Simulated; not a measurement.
# CeIn5Co, PBE: a self-consistent calculation at fixed positions

Program: an electronic-structure code (development build), plane waves with its own PAW datasets. The cell matches entry 1524640 of the Crystallography Open Database, at 0.988 times its volume per atom.

## Input

Lengths are in Å, energies in eV and positions fractional. Keys for the starting density, mixing and convergence are left out.

```yaml
crystal:
  lattice:
    - [4.58276831, 0.0, 0.0]
    - [0.0, 4.58276831, 0.0]
    - [0.0, 0.0, 7.51012239]
  atoms:
    - { symbol: Ce, position: [0.0, 0.0, 0.0] }
    - { symbol: In, position: [0.0, 0.5, 0.3103] }
    - { symbol: In, position: [0.5, 0.0, 0.3103] }
    - { symbol: In, position: [0.0, 0.5, 0.6897] }
    - { symbol: In, position: [0.5, 0.0, 0.6897] }
    - { symbol: Co, position: [0.0, 0.0, 0.5] }
    - { symbol: In, position: [0.5, 0.5, 0.0] }
kpoints:
  mp_grid: { grid: [4, 4, 3], shift: [0.5, 0.5, 0.0] }
magnetization:
  spin_polarized: true
scf:
  occupations: { method: gaussian, width: 0.2629 }
hamiltonian:
  pseudopotentials: { kind: paw }
  xc: pbe
basis:
  ecutwfc: 420
```

## Result

- Free energy: -39692.8987 eV per cell, -5670.4141 eV per atom (its zero depends on the PAW datasets)
- Energy extrapolated to zero smearing: -39692.7880 eV per cell
- Valence electrons: 94
- k-points at the start of the run: 6
- Spin: collinear
- Total spin moment of the cell: about 0.8 μB

Electrons near each atom are the smooth valence density's integral over a sphere (radii in Å: Ce 1.40, In 1.40, Co 1.39). The spheres may overlap, only waves up to 11 Å⁻¹ are summed, and the values aren't ionic charges. The spin moments are the program's own, from other spheres that don't overlap.

| Atom | Electrons | Spin moment, μB |
|---|---|---|
| Ce 1 | 9.42 | 0.68 |
| In 2 | 11.55 | 0.01 |
| In 3 | 11.55 | 0.01 |
| In 4 | 11.55 | 0.01 |
| In 5 | 11.55 | 0.01 |
| Co 6 | 16.67 | -0.04 |
| In 7 | 11.55 | 0.01 |

Long-wave Fourier components of the smooth valence density, as its integral over the cell times exp(-iG·r), in electrons:

| h k l | d, Å | Re | Im |
|---|---|---|---|
| 0 0 1 | 7.510 | -11.6 | 0.00 |
| 0 1 0 | 4.583 | 12.6 | 0.00 |
| 1 0 0 | 4.583 | 12.6 | 0.00 |
| 0 1 1 | 3.912 | -16.8 | 0.00 |
| 0 1 -1 | 3.912 | -16.8 | 0.00 |
| 1 0 1 | 3.912 | -16.8 | 0.00 |
| 1 0 -1 | 3.912 | -16.8 | 0.00 |
| 0 0 2 | 3.755 | 3.27 | 0.00 |
| 1 1 0 | 3.240 | -6.01 | 0.00 |
| 1 -1 0 | 3.240 | -6.01 | 0.00 |
| 1 1 1 | 2.975 | 10.4 | 0.00 |
| 1 1 -1 | 2.975 | 10.4 | 0.00 |
| 1 -1 1 | 2.975 | 10.4 | 0.00 |
| 1 -1 -1 | 2.975 | 10.4 | 0.00 |

This state isn't known to be the ground state. An open f shell has many self-consistent states, and a run often ends in a higher one.
